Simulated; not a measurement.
# N3BaCr, B3LYP: a self-consistent calculation at fixed positions

Program: an electronic-structure code (development build), plane waves with its own PAW datasets. The cell is a known structure type with other elements put in, at an estimated volume. It was generated, and needn't be a real material.

## Input

Lengths are in Å, energies in eV and positions fractional. Keys for the starting density, mixing and convergence are left out.

```yaml
crystal:
  lattice:
    - [4.13142596, 0.0, 0.0]
    - [0.0, 4.13142596, 0.0]
    - [0.0, 0.0, 4.13142596]
  atoms:
    - { symbol: "N", position: [0.0, 0.5, 0.5], spin: 0.0 }
    - { symbol: "N", position: [0.5, 0.0, 0.5], spin: 0.0 }
    - { symbol: "N", position: [0.5, 0.5, 0.0], spin: 0.0 }
    - { symbol: Ba, position: [0.0, 0.0, 0.0], spin: 0.0 }
    - { symbol: Cr, position: [0.5, 0.5, 0.5], spin: 3.0 }
kpoints:
  mp_grid: { grid: [4, 4, 4], shift: [0, 0, 0] }
magnetization:
  spin_polarized: true
scf:
  occupations: { method: fermi_dirac }
hamiltonian:
  pseudopotentials: { kind: paw }
  xc: b3lyp
basis:
  ecutwfc: 420
```

## Result

- Free energy: -10503.7647 eV per cell, -2100.7529 eV per atom (its zero depends on the PAW datasets)
- Energy extrapolated to zero smearing: -10503.7541 eV per cell
- Valence electrons: 39
- k-points at the start of the run: 10
- Spin: collinear
- Total spin moment of the cell: about -1.0 μB

Electrons near each atom are the smooth valence density's integral over a sphere (radii in Å: N 1.02, Ba 1.40, Cr 1.40). The spheres may overlap, only waves up to 11 Å⁻¹ are summed, and the values aren't ionic charges. The spin moments are the program's own, from other spheres that don't overlap.

| Atom | Electrons | Spin moment, μB |
|---|---|---|
| N 1 | 4.64 | -0.97 |
| N 2 | 4.64 | -0.97 |
| N 3 | 4.64 | -0.97 |
| Ba 4 | 7.41 | -0.04 |
| Cr 5 | 13.78 | 2.17 |

Long-wave Fourier components of the smooth valence density, as its integral over the cell times exp(-iG·r), in electrons:

| h k l | d, Å | Re | Im |
|---|---|---|---|
| 0 0 1 | 4.131 | -9.65 | 0.00 |
| 0 1 0 | 4.131 | -9.65 | 0.00 |
| 1 0 0 | 4.131 | -9.65 | 0.00 |
| 0 1 1 | 2.921 | 9.12 | 0.00 |
| 0 1 -1 | 2.921 | 8.97 | 0.00 |
| 1 0 1 | 2.921 | 8.97 | 0.00 |
| 1 0 -1 | 2.921 | 9.12 | 0.00 |
| 1 1 0 | 2.921 | 8.97 | 0.00 |
| 1 -1 0 | 2.921 | 9.12 | 0.00 |
| 1 1 1 | 2.385 | 2.15 | 0.00 |
| 1 1 -1 | 2.385 | 2.15 | 0.00 |
| 1 -1 1 | 2.385 | 2.15 | 0.00 |
| 1 -1 -1 | 2.385 | 2.39 | 0.00 |
| 0 0 2 | 2.066 | 14.3 | 0.00 |

This state isn't known to be the ground state. A hybrid can settle in a wrong state on a partly filled d or f shell, so these values are doubtful.
